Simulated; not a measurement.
# Cd5Lu2Hg, a composed functional: a self-consistent calculation at fixed positions

Program: an electronic-structure code (development build), plane waves with its own PAW datasets. The cell is a crystal's, with a point defect. It was generated, and needn't be a real material.

## Input

Lengths are in Å, energies in eV and positions fractional. Keys for the starting density, mixing and convergence are left out.

```yaml
crystal:
  lattice:
    - [3.415471, 5.294325, 0.17919]
    - [3.723906, -5.503722, -0.04416]
    - [-0.090228, -0.101322, -4.75017]
  atoms:
    - { symbol: Cd, position: [0.305071, 0.119329, 0.765961] }
    - { symbol: Cd, position: [0.695544, 0.892361, 0.265068] }
    - { symbol: Cd, position: [0.11943, 0.310146, 0.250395] }
    - { symbol: Cd, position: [0.867118, 0.689843, 0.741022] }
    - { symbol: Lu, position: [0.374138, 0.643577, 0.758716] }
    - { symbol: Lu, position: [0.628172, 0.36408, 0.250806] }
    - { symbol: Cd, position: [0.8257, 0.168851, 0.760173] }
    - { symbol: Hg, position: [0.169782, 0.829206, 0.241253] }
kpoints:
  mp_grid: { grid: [3, 3, 4], shift: [0.5, 0.5, 0.0] }
magnetization:
  spin_polarized: false
scf:
  occupations: { method: gaussian, width: 0.0938 }
  lower_state_search: "off"
hamiltonian:
  pseudopotentials: { kind: paw }
  xc: { exchange: r2scan, correlation: pbe }
basis:
  ecutwfc: 500
```

## Result

- Free energy: -84649.7982 eV per cell, -10581.2248 eV per atom (its zero depends on the PAW datasets)
- Energy extrapolated to zero smearing: -84649.7897 eV per cell
- Valence electrons: 170
- k-points at the start of the run: 19
- Spin: not polarised

Electrons near each atom are the smooth valence density's integral over a sphere (radii in Å: Cd 1.40, Lu 1.40, Hg 1.40). The spheres may overlap, only waves up to 11 Å⁻¹ are summed, and the values aren't ionic charges.

| Atom | Electrons |
|---|---|
| Cd 1 | 18.79 |
| Cd 2 | 18.81 |
| Cd 3 | 18.82 |
| Cd 4 | 18.83 |
| Lu 5 | 22.75 |
| Lu 6 | 22.76 |
| Cd 7 | 18.81 |
| Hg 8 | 18.65 |

Long-wave Fourier components of the smooth valence density, as its integral over the cell times exp(-iG·r), in electrons:

| h k l | d, Å | Re | Im |
|---|---|---|---|
| 0 1 0 | 6.113 | 2.50 | -0.45 |
| 1 0 0 | 5.789 | -1.43 | 1.81 |
| 1 -1 0 | 5.388 | 3.26 | 1.11 |
| 0 0 1 | 4.744 | 2.12 | 0.35 |
| 1 0 -1 | 3.774 | -8.39 | -2.83 |
| 0 1 -1 | 3.765 | 12.4 | -2.45 |
| 0 1 1 | 3.731 | -11.2 | -1.50 |
| 1 -1 -1 | 3.640 | 5.21 | -1.68 |
| 1 0 1 | 3.573 | 7.32 | -5.15 |
| 1 1 0 | 3.563 | 13.0 | -0.73 |
| 1 -1 1 | 3.486 | -7.72 | 0.14 |
| 1 -2 0 | 3.287 | -1.22 | 1.70 |
| 2 -1 0 | 3.134 | -1.23 | 0.86 |
| 0 2 0 | 3.056 | -36.4 | -0.93 |

This state isn't known to be the ground state.
